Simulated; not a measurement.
# Ag2HgI4, a composed functional: a self-consistent calculation at fixed positions

Program: an electronic-structure code (development build), plane waves with its own PAW datasets. The cell is a crystal's, with a point defect. It was generated, and needn't be a real material.

## Input

Lengths are in Å, energies in eV and positions fractional. Keys for the starting density, mixing and convergence are left out.

```yaml
crystal:
  lattice:
    - [6.347873, 0.023293, -0.02108]
    - [0.023293, 6.298916, 0.040893]
    - [-0.02108, 0.040893, 6.356539]
  atoms:
    - { symbol: Ag, position: [0.997428, 0.984406, 0.929006] }
    - { symbol: Hg, position: [0.022955, 0.525845, 0.496685] }
    - { symbol: Ag, position: [0.529216, 0.922839, 0.48531] }
    - { symbol: I, position: [0.296044, 0.296418, 0.231462] }
    - { symbol: I, position: [0.25564, 0.798536, 0.726744] }
    - { symbol: I, position: [0.749069, 0.751234, 0.203857] }
    - { symbol: I, position: [0.682747, 0.255776, 0.671616] }
kpoints:
  mp_grid: { grid: [3, 3, 3], shift: [0.0, 0.0, 0.5] }
magnetization:
  spin_polarized: false
scf:
  occupations: { method: gaussian, width: 0.179 }
  lower_state_search: "off"
hamiltonian:
  pseudopotentials: { kind: paw }
  xc: { exchange: slater, correlation: none }
total_charge: -1
basis:
  ecutwfc: 420
```

## Result

- Free energy: -56826.1370 eV per cell, -8118.0196 eV per atom (its zero depends on the PAW datasets)
- Energy extrapolated to zero smearing: -56826.1153 eV per cell
- Valence electrons: 127
- k-points at the start of the run: 14
- Spin: not polarised

Electrons near each atom are the smooth valence density's integral over a sphere (radii in Å: Ag 1.40, Hg 1.40, I 1.40). The spheres may overlap, only waves up to 11 Å⁻¹ are summed, and the values aren't ionic charges.

| Atom | Electrons |
|---|---|
| Ag 1 | 18.12 |
| Hg 2 | 18.67 |
| Ag 3 | 18.31 |
| I 4 | 15.07 |
| I 5 | 15.34 |
| I 6 | 15.17 |
| I 7 | 15.12 |

Long-wave Fourier components of the smooth valence density, as its integral over the cell times exp(-iG·r), in electrons:

| h k l | d, Å | Re | Im |
|---|---|---|---|
| 0 0 1 | 6.356 | -22.6 | 4.19 |
| 1 0 0 | 6.348 | 6.88 | 0.15 |
| 0 1 0 | 6.298 | 14.4 | 12.3 |
| 1 0 -1 | 4.507 | 13.1 | -8.22 |
| 0 1 1 | 4.503 | 14.5 | 11.1 |
| 1 1 0 | 4.488 | -14.2 | 9.78 |
| 1 0 1 | 4.476 | 18.1 | 4.57 |
| 1 -1 0 | 4.454 | -10.7 | -1.01 |
| 0 1 -1 | 4.445 | 15.8 | -14.5 |
| 1 1 1 | 3.674 | 34.2 | 49.7 |
| 1 -1 -1 | 3.672 | 40.5 | 29.3 |
| 1 1 -1 | 3.658 | 23.4 | -48.4 |
| 1 -1 1 | 3.624 | 58.4 | -42.2 |
| 0 0 2 | 3.178 | -0.96 | -6.94 |

This state isn't known to be the ground state.
